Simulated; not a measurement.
# Pb4Ag4Br4O4Li6K6Se6, r2SCAN: a self-consistent calculation at fixed positions

Program: an electronic-structure code (development build), plane waves with its own PAW datasets. The cell is a stack of two films. It was generated, and needn't be a real material.

## Input

Lengths are in Å, energies in eV and positions fractional. Keys for the starting density, mixing and convergence are left out.

```yaml
crystal:
  lattice:
    - [4.225132, -0.00747, 0.002188]
    - [0.017844, -10.006284, -0.021514]
    - [0.009744, 0.04011, 18.728669]
  atoms:
    - { symbol: Pb, position: [0.740304, 0.952702, 0.028597] }
    - { symbol: Pb, position: [0.68461, 0.84575, 0.240437] }
    - { symbol: Pb, position: [0.195034, 0.112324, 0.18608] }
    - { symbol: Pb, position: [0.22257, 0.984708, 0.406195] }
    - { symbol: Ag, position: [0.70142, 0.356223, 0.130037] }
    - { symbol: Ag, position: [0.685411, 0.25593, 0.346101] }
    - { symbol: Ag, position: [0.236817, 0.704811, 0.089119] }
    - { symbol: Ag, position: [0.183977, 0.568253, 0.306815] }
    - { symbol: Br, position: [0.687041, 0.561971, 0.187875] }
    - { symbol: Br, position: [0.7014, 0.471985, 0.399865] }
    - { symbol: Br, position: [0.175312, 0.470059, 0.039824] }
    - { symbol: Br, position: [0.200301, 0.364576, 0.244554] }
    - { symbol: O, position: [0.70027, 0.99842, 0.163382] }
    - { symbol: O, position: [0.683494, 0.879809, 0.377375] }
    - { symbol: O, position: [0.21849, 0.048927, 0.052489] }
    - { symbol: O, position: [0.19713, 0.946117, 0.265832] }
    - { symbol: Li, position: [0.007793, 0.115559, 0.503913] }
    - { symbol: Li, position: [0.007741, 0.389226, 0.672832] }
    - { symbol: Li, position: [0.991764, 0.668198, 0.871921] }
    - { symbol: Li, position: [0.507408, 0.249523, 0.593411] }
    - { symbol: Li, position: [0.536252, 0.535674, 0.777043] }
    - { symbol: Li, position: [0.518993, 0.815069, 0.947906] }
    - { symbol: K, position: [0.038329, 0.506954, 0.541169] }
    - { symbol: K, position: [0.007592, 0.797191, 0.724304] }
    - { symbol: K, position: [0.052912, 0.06398, 0.901908] }
    - { symbol: K, position: [0.49943, 0.8583, 0.577235] }
    - { symbol: K, position: [0.515269, 0.143373, 0.751412] }
    - { symbol: K, position: [0.521996, 0.405786, 0.930728] }
    - { symbol: Se, position: [0.014914, 0.823518, 0.449976] }
    - { symbol: Se, position: [0.988948, 0.103614, 0.638603] }
    - { symbol: Se, position: [0.027408, 0.399104, 0.815948] }
    - { symbol: Se, position: [0.527541, 0.249332, 0.477392] }
    - { symbol: Se, position: [0.529564, 0.535631, 0.651792] }
    - { symbol: Se, position: [0.550735, 0.812601, 0.827877] }
kpoints:
  mp_grid: { grid: [4, 2, 1], shift: [0.0, 0.5, 0.5] }
magnetization:
  spin_polarized: false
scf:
  occupations: { method: fermi_dirac }
  lower_state_search: "off"
hamiltonian:
  pseudopotentials: { kind: paw }
  xc: r2scan
basis:
  ecutwfc: 500
```

## Result

- Free energy: -134905.7485 eV per cell, -3967.8161 eV per atom (its zero depends on the PAW datasets)
- Energy extrapolated to zero smearing: -134905.6593 eV per cell
- Valence electrons: 352
- k-points at the start of the run: 4
- Spin: not polarised

Electrons near each atom are the smooth valence density's integral over a sphere (radii in Å: Pb 1.40, Ag 1.40, Br 1.40, O 0.95, Li 1.40, K 1.40, Se 1.40). The spheres may overlap, only waves up to 11 Å⁻¹ are summed, and the values aren't ionic charges.

| Atom | Electrons |
|---|---|
| Pb 1 | 11.99 |
| Pb 2 | 12.02 |
| Pb 3 | 11.95 |
| Pb 4 | 12.60 |
| Ag 5 | 18.04 |
| Ag 6 | 18.05 |
| Ag 7 | 17.90 |
| Ag 8 | 18.01 |
| Br 9 | 6.30 |
| Br 10 | 6.26 |
| Br 11 | 6.23 |
| Br 12 | 6.33 |
| O 13 | 5.63 |
| O 14 | 5.57 |
| O 15 | 5.53 |
| O 16 | 5.61 |
| Li 17 | 2.99 |
| Li 18 | 2.68 |
| Li 19 | 2.55 |
| Li 20 | 2.97 |
| Li 21 | 2.84 |
| Li 22 | 3.15 |
| K 23 | 7.90 |
| K 24 | 7.92 |
| K 25 | 7.87 |
| K 26 | 7.85 |
| K 27 | 7.89 |
| K 28 | 7.97 |
| Se 29 | 15.77 |
| Se 30 | 15.12 |
| Se 31 | 15.10 |
| Se 32 | 15.19 |
| Se 33 | 15.16 |
| Se 34 | 15.18 |

Long-wave Fourier components of the smooth valence density, as its integral over the cell times exp(-iG·r), in electrons:

| h k l | d, Å | Re | Im |
|---|---|---|---|
| 0 0 1 | 18.729 | -12.6 | -40.0 |
| 0 1 0 | 10.006 | 7.21 | -3.60 |
| 0 0 2 | 9.364 | -19.0 | -4.02 |
| 0 1 -1 | 8.841 | -2.80 | 19.0 |
| 0 1 1 | 8.810 | -7.34 | 6.51 |
| 0 1 -2 | 6.852 | 20.4 | -4.59 |
| 0 1 2 | 6.823 | 13.9 | 4.72 |
| 0 0 3 | 6.243 | -8.61 | -26.7 |
| 0 1 -3 | 5.307 | -7.76 | 9.82 |
| 0 1 3 | 5.286 | 2.22 | -3.06 |
| 0 2 0 | 5.003 | 13.5 | 32.4 |
| 0 2 -1 | 4.839 | 4.61 | 7.63 |
| 0 2 1 | 4.828 | 16.3 | 10.0 |
| 0 0 4 | 4.682 | -30.5 | -11.2 |

This state isn't known to be the ground state.
